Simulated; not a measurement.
# Pd4Se8, a composed functional: a self-consistent calculation at fixed positions

Program: an electronic-structure code (development build), plane waves with its own PAW datasets. The cell matches entry 4310736 of the Crystallography Open Database, at 0.965 times its volume per atom.

## Input

Lengths are in Å, energies in eV and positions fractional. Keys for the starting density, mixing and convergence are left out.

```yaml
crystal:
  lattice:
    - [5.67852734, 0.0, 0.0]
    - [0.0, 5.79929871, 0.0]
    - [0.0, 0.0, 7.60464286]
  atoms:
    - { symbol: Pd, position: [0.0, 0.0, 0.0] }
    - { symbol: Pd, position: [0.5, 0.0, 0.5] }
    - { symbol: Pd, position: [0.5, 0.5, 0.0] }
    - { symbol: Pd, position: [0.0, 0.5, 0.5] }
    - { symbol: Se, position: [0.11125, 0.11799, 0.40573] }
    - { symbol: Se, position: [0.38875, 0.88201, 0.90573] }
    - { symbol: Se, position: [0.61125, 0.38201, 0.59427] }
    - { symbol: Se, position: [0.88875, 0.61799, 0.09427] }
    - { symbol: Se, position: [0.88875, 0.88201, 0.59427] }
    - { symbol: Se, position: [0.61125, 0.11799, 0.09427] }
    - { symbol: Se, position: [0.38875, 0.61799, 0.40573] }
    - { symbol: Se, position: [0.11125, 0.38201, 0.90573] }
kpoints:
  mp_grid: { grid: [3, 3, 3], shift: [0.0, 0.5, 0.0] }
magnetization:
  spin_polarized: false
scf:
  occupations: { method: gaussian, width: 0.217 }
  lower_state_search: "off"
hamiltonian:
  pseudopotentials: { kind: paw }
  xc: { exchange: r2scan, correlation: pbe }
basis:
  ecutwfc: 500
```

## Result

- Free energy: -71765.7815 eV per cell, -5980.4818 eV per atom (its zero depends on the PAW datasets)
- Energy extrapolated to zero smearing: -71765.7720 eV per cell
- Valence electrons: 200
- k-points at the start of the run: 8
- Spin: not polarised

Electrons near each atom are the smooth valence density's integral over a sphere (radii in Å: Pd 1.40, Se 1.40). The spheres may overlap, only waves up to 11 Å⁻¹ are summed, and the values aren't ionic charges.

| Atom | Electrons |
|---|---|
| Pd 1 | 17.53 |
| Pd 2 | 17.53 |
| Pd 3 | 17.53 |
| Pd 4 | 17.53 |
| Se 5 | 15.19 |
| Se 6 | 15.19 |
| Se 7 | 15.19 |
| Se 8 | 15.19 |
| Se 9 | 15.19 |
| Se 10 | 15.19 |
| Se 11 | 15.19 |
| Se 12 | 15.19 |

Long-wave Fourier components of the smooth valence density, as its integral over the cell times exp(-iG·r), in electrons:

| h k l | d, Å | Re | Im |
|---|---|---|---|
| 0 0 2 | 3.802 | 91.2 | 0.00 |
| 1 1 1 | 3.580 | 7.80 | 0.00 |
| 1 1 -1 | 3.580 | 7.80 | 0.00 |
| 1 -1 1 | 3.580 | 7.80 | 0.00 |
| 1 -1 -1 | 3.580 | 7.80 | 0.00 |
| 1 0 2 | 3.159 | 53.0 | 0.00 |
| 1 0 -2 | 3.159 | -53.0 | 0.00 |
| 0 2 0 | 2.900 | 53.1 | 0.00 |
| 2 0 0 | 2.839 | 59.2 | 0.00 |
| 1 1 2 | 2.774 | 39.4 | 0.00 |
| 1 1 -2 | 2.774 | -39.4 | 0.00 |
| 1 -1 2 | 2.774 | -39.4 | 0.00 |
| 1 -1 -2 | 2.774 | 39.4 | 0.00 |
| 0 2 1 | 2.709 | -45.1 | 0.00 |

This state isn't known to be the ground state.
